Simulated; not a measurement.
# W2Al2B2, PBE: a self-consistent calculation at fixed positions

Program: an electronic-structure code (development build), plane waves with its own PAW datasets. The cell is strained, with displaced atoms. It was generated, and needn't be a real material.

## Input

Lengths are in Å, energies in eV and positions fractional. Keys for the starting density, mixing and convergence are left out.

```yaml
crystal:
  lattice:
    - [3.203171, 0.002158, 0.006411]
    - [1.596899, -7.001075, -0.000289]
    - [-0.006212, -0.001559, -3.059638]
  atoms:
    - { symbol: W, position: [0.920336, 0.177526, 0.736221] }
    - { symbol: W, position: [0.105051, 0.819045, 0.257296] }
    - { symbol: Al, position: [0.304755, 0.399439, 0.239311] }
    - { symbol: Al, position: [0.6863, 0.606712, 0.737195] }
    - { symbol: B, position: [0.476376, 0.07285, 0.25541] }
    - { symbol: B, position: [0.529646, 0.928771, 0.749922] }
kpoints:
  mp_grid: { grid: [6, 3, 6], shift: [0.0, 0.5, 0.5] }
magnetization:
  spin_polarized: false
scf:
  occupations: { method: gaussian, width: 0.0864 }
  lower_state_search: "off"
hamiltonian:
  pseudopotentials: { kind: paw }
  xc: pbe
basis:
  ecutwfc: 420
```

## Result

- Free energy: -22158.1272 eV per cell, -3693.0212 eV per atom (its zero depends on the PAW datasets)
- Energy extrapolated to zero smearing: -22158.1237 eV per cell
- Valence electrons: 40
- k-points at the start of the run: 54
- Spin: not polarised

Electrons near each atom are the smooth valence density's integral over a sphere (radii in Å: W 1.40, Al 1.40, B 1.15). The spheres may overlap, only waves up to 11 Å⁻¹ are summed, and the values aren't ionic charges.

| Atom | Electrons |
|---|---|
| W 1 | 12.82 |
| W 2 | 12.83 |
| Al 3 | 2.61 |
| Al 4 | 2.68 |
| B 5 | 3.38 |
| B 6 | 3.39 |

Long-wave Fourier components of the smooth valence density, as its integral over the cell times exp(-iG·r), in electrons:

| h k l | d, Å | Re | Im |
|---|---|---|---|
| 0 1 0 | 7.002 | 11.6 | 0.16 |
| 0 2 0 | 3.501 | -8.34 | -0.28 |
| 1 0 0 | 3.123 | 9.48 | -1.01 |
| 1 1 0 | 3.122 | 9.99 | -0.87 |
| 0 0 1 | 3.060 | -1.09 | -0.02 |
| 0 1 1 | 2.805 | 10.2 | 0.37 |
| 0 1 -1 | 2.803 | -11.1 | 0.08 |
| 1 -1 0 | 2.643 | -3.11 | 0.22 |
| 1 2 0 | 2.639 | -2.51 | 0.13 |
| 0 3 0 | 2.334 | -9.53 | -0.34 |
| 0 2 1 | 2.305 | 6.93 | 0.40 |
| 0 2 -1 | 2.303 | -6.11 | 0.01 |
| 1 0 -1 | 2.190 | 4.73 | -0.45 |
| 1 1 -1 | 2.189 | -5.61 | 0.48 |

This state isn't known to be the ground state.
